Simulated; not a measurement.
# Ga6Sr2CuTe, PBE: a self-consistent calculation at fixed positions

Program: an electronic-structure code (development build), plane waves with its own PAW datasets. The cell is a known structure type with other elements put in, then strained and with its atoms displaced. It was generated, and needn't be a real material.

## Input

Lengths are in Å, energies in eV and positions fractional. Keys for the starting density, mixing and convergence are left out.

```yaml
crystal:
  lattice:
    - [-0.053914, 6.110823, 0.021503]
    - [6.151541, -0.053914, 0.030685]
    - [3.024896, 3.011693, -4.794589]
  atoms:
    - { symbol: Ga, position: [0.207626, 0.300442, 0.99756] }
    - { symbol: Ga, position: [0.302919, 0.790313, 0.003166] }
    - { symbol: Ga, position: [0.797961, 0.696158, 0.000438] }
    - { symbol: Ga, position: [0.699217, 0.200176, 0.008484] }
    - { symbol: Ga, position: [0.278666, 0.281716, 0.442791] }
    - { symbol: Ga, position: [0.733694, 0.722732, 0.541502] }
    - { symbol: Sr, position: [0.750821, 0.245626, 0.505741] }
    - { symbol: Sr, position: [0.254024, 0.744385, 0.500179] }
    - { symbol: Cu, position: [0.00138, 0.99492, 0.004747] }
    - { symbol: Te, position: [0.50174, 0.502569, 0.996545] }
kpoints:
  mp_grid: { grid: [4, 4, 4], shift: [0.5, 0.5, 0.0] }
magnetization:
  spin_polarized: false
scf:
  occupations: { method: gaussian, width: 0.251 }
  lower_state_search: "off"
hamiltonian:
  pseudopotentials: { kind: paw }
  xc: pbe
basis:
  ecutwfc: 420
```

## Result

- Free energy: -43378.5454 eV per cell, -4337.8545 eV per atom (its zero depends on the PAW datasets)
- Energy extrapolated to zero smearing: -43378.4727 eV per cell
- Valence electrons: 133
- k-points at the start of the run: 32
- Spin: not polarised

Electrons near each atom are the smooth valence density's integral over a sphere (radii in Å: Ga 1.40, Sr 1.40, Cu 1.40, Te 1.40). The spheres may overlap, only waves up to 11 Å⁻¹ are summed, and the values aren't ionic charges.

| Atom | Electrons |
|---|---|
| Ga 1 | 12.64 |
| Ga 2 | 12.61 |
| Ga 3 | 12.63 |
| Ga 4 | 12.52 |
| Ga 5 | 12.51 |
| Ga 6 | 12.46 |
| Sr 7 | 8.22 |
| Sr 8 | 8.23 |
| Cu 9 | 19.14 |
| Te 10 | 15.64 |

Long-wave Fourier components of the smooth valence density, as its integral over the cell times exp(-iG·r), in electrons:

| h k l | d, Å | Re | Im |
|---|---|---|---|
| 0 1 0 | 5.209 | -0.95 | 0.93 |
| 1 0 0 | 5.178 | 0.02 | 0.05 |
| 0 1 1 | 5.162 | 0.65 | -0.29 |
| 1 0 1 | 5.144 | 0.01 | -0.61 |
| 0 0 1 | 4.820 | 38.6 | -1.68 |
| 1 -1 0 | 4.373 | 32.9 | -0.24 |
| 1 1 1 | 4.297 | 33.1 | -0.44 |
| 1 -1 1 | 3.242 | 13.8 | -0.84 |
| 1 -1 -1 | 3.236 | 13.5 | 0.21 |
| 1 1 0 | 3.227 | 13.7 | 1.68 |
| 1 1 2 | 3.189 | 13.6 | -2.32 |
| 0 2 1 | 3.075 | 21.7 | 0.44 |
| 2 0 1 | 3.055 | 21.7 | -0.49 |
| 0 1 -1 | 2.860 | 12.9 | 1.01 |

This state isn't known to be the ground state.
